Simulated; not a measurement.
# Yb4Se4, PBE: a self-consistent calculation at fixed positions

Program: an electronic-structure code (development build), plane waves with its own PAW datasets. The cell is strained, with displaced atoms. It was generated, and needn't be a real material.

## Input

Lengths are in Å, energies in eV and positions fractional. Keys for the starting density, mixing and convergence are left out.

```yaml
crystal:
  lattice:
    - [-5.958945, -0.049065, -0.056541]
    - [0.056541, -0.042263, 5.928936]
    - [3.056808, 5.948627, 2.950476]
  atoms:
    - { symbol: Yb, position: [0.71813, 0.209801, 0.489969] }
    - { symbol: Yb, position: [0.287449, 0.680932, 0.499926] }
    - { symbol: Yb, position: [0.998989, 0.518297, 0.976409] }
    - { symbol: Yb, position: [0.491231, 0.96347, 0.047364] }
    - { symbol: Se, position: [0.00277, 0.048329, 0.987745] }
    - { symbol: Se, position: [0.474225, 0.469489, 0.022138] }
    - { symbol: Se, position: [0.745296, 0.794905, 0.481621] }
    - { symbol: Se, position: [0.267329, 0.272923, 0.468583] }
kpoints:
  mp_grid: { grid: [4, 4, 3], shift: [0.5, 0.5, 0.0] }
magnetization:
  spin_polarized: false
scf:
  occupations: { method: fermi_dirac }
  lower_state_search: "off"
hamiltonian:
  pseudopotentials: { kind: paw }
  xc: pbe
basis:
  ecutwfc: 420
```

## Result

- Free energy: -77069.6362 eV per cell, -9633.7045 eV per atom (its zero depends on the PAW datasets)
- Energy extrapolated to zero smearing: -77069.5482 eV per cell
- Valence electrons: 160
- k-points at the start of the run: 24
- Spin: not polarised

Electrons near each atom are the smooth valence density's integral over a sphere (radii in Å: Yb 1.40, Se 1.40). The spheres may overlap, only waves up to 11 Å⁻¹ are summed, and the values aren't ionic charges.

| Atom | Electrons |
|---|---|
| Yb 1 | 22.22 |
| Yb 2 | 22.13 |
| Yb 3 | 22.10 |
| Yb 4 | 22.12 |
| Se 5 | 15.16 |
| Se 6 | 15.18 |
| Se 7 | 15.32 |
| Se 8 | 15.24 |

Long-wave Fourier components of the smooth valence density, as its integral over the cell times exp(-iG·r), in electrons:

| h k l | d, Å | Re | Im |
|---|---|---|---|
| 0 0 1 | 5.944 | -0.94 | -9.88 |
| 1 0 -1 | 5.362 | 12.5 | -16.7 |
| 0 1 0 | 5.336 | -2.43 | -1.53 |
| 1 0 0 | 5.291 | -10.7 | -3.33 |
| 0 1 1 | 5.274 | -1.17 | -4.88 |
| 1 -1 -1 | 4.243 | -4.11 | -12.4 |
| 1 1 0 | 4.162 | -2.08 | 15.9 |
| 1 -1 -2 | 3.456 | -18.7 | 11.3 |
| 1 -1 0 | 3.451 | -20.2 | 20.1 |
| 1 1 -1 | 3.445 | -22.5 | -24.0 |
| 1 1 1 | 3.375 | -21.3 | -15.3 |
| 1 0 -2 | 3.325 | -4.93 | -20.9 |
| 0 1 -1 | 3.317 | 1.45 | 6.76 |
| 1 0 1 | 3.274 | 9.55 | 7.47 |

This state isn't known to be the ground state.
